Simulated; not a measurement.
# LuAu3, r2SCAN: a self-consistent calculation at fixed positions

Program: an electronic-structure code (development build), plane waves with its own PAW datasets. The cell is a known structure type with other elements put in, at an estimated volume. It was generated, and needn't be a real material.

## Input

Lengths are in Å, energies in eV and positions fractional. Keys for the starting density, mixing and convergence are left out.

```yaml
crystal:
  lattice:
    - [4.230076, 0.0, 0.0]
    - [0.0, 4.230076, 0.0]
    - [0.0, 0.0, 4.230076]
  atoms:
    - { symbol: Lu, position: [0.0, 0.0, 0.0] }
    - { symbol: Au, position: [0.0, 0.5, 0.5] }
    - { symbol: Au, position: [0.5, 0.0, 0.5] }
    - { symbol: Au, position: [0.5, 0.5, 0.0] }
kpoints:
  mp_grid: { grid: [4, 4, 4], shift: [0.0, 0.0, 0.0] }
magnetization:
  spin_polarized: false
scf:
  occupations: { method: fermi_dirac }
  lower_state_search: "off"
hamiltonian:
  pseudopotentials: { kind: paw }
  xc: r2scan
basis:
  ecutwfc: 500
```

## Result

- Free energy: -54236.6749 eV per cell, -13559.1687 eV per atom (its zero depends on the PAW datasets)
- Energy extrapolated to zero smearing: -54236.6560 eV per cell
- Valence electrons: 82
- k-points at the start of the run: 10
- Spin: not polarised

Electrons near each atom are the smooth valence density's integral over a sphere (radii in Å: Lu 1.40, Au 1.40). The spheres may overlap, only waves up to 11 Å⁻¹ are summed, and the values aren't ionic charges.

| Atom | Electrons |
|---|---|
| Lu 1 | 22.86 |
| Au 2 | 17.92 |
| Au 3 | 17.92 |
| Au 4 | 17.92 |

Long-wave Fourier components of the smooth valence density, as its integral over the cell times exp(-iG·r), in electrons:

| h k l | d, Å | Re | Im |
|---|---|---|---|
| 0 0 1 | 4.230 | 5.32 | 0.00 |
| 0 1 0 | 4.230 | 5.32 | 0.00 |
| 1 0 0 | 4.230 | 5.32 | 0.00 |
| 0 1 1 | 2.991 | 5.41 | 0.00 |
| 0 1 -1 | 2.991 | 5.41 | 0.00 |
| 1 0 1 | 2.991 | 5.41 | 0.00 |
| 1 0 -1 | 2.991 | 5.41 | 0.00 |
| 1 1 0 | 2.991 | 5.41 | 0.00 |
| 1 -1 0 | 2.991 | 5.41 | 0.00 |
| 1 1 1 | 2.442 | 43.2 | 0.00 |
| 1 1 -1 | 2.442 | 43.2 | 0.00 |
| 1 -1 1 | 2.442 | 43.2 | 0.00 |
| 1 -1 -1 | 2.442 | 43.2 | 0.00 |
| 0 0 2 | 2.115 | 36.4 | 0.00 |

This state isn't known to be the ground state.
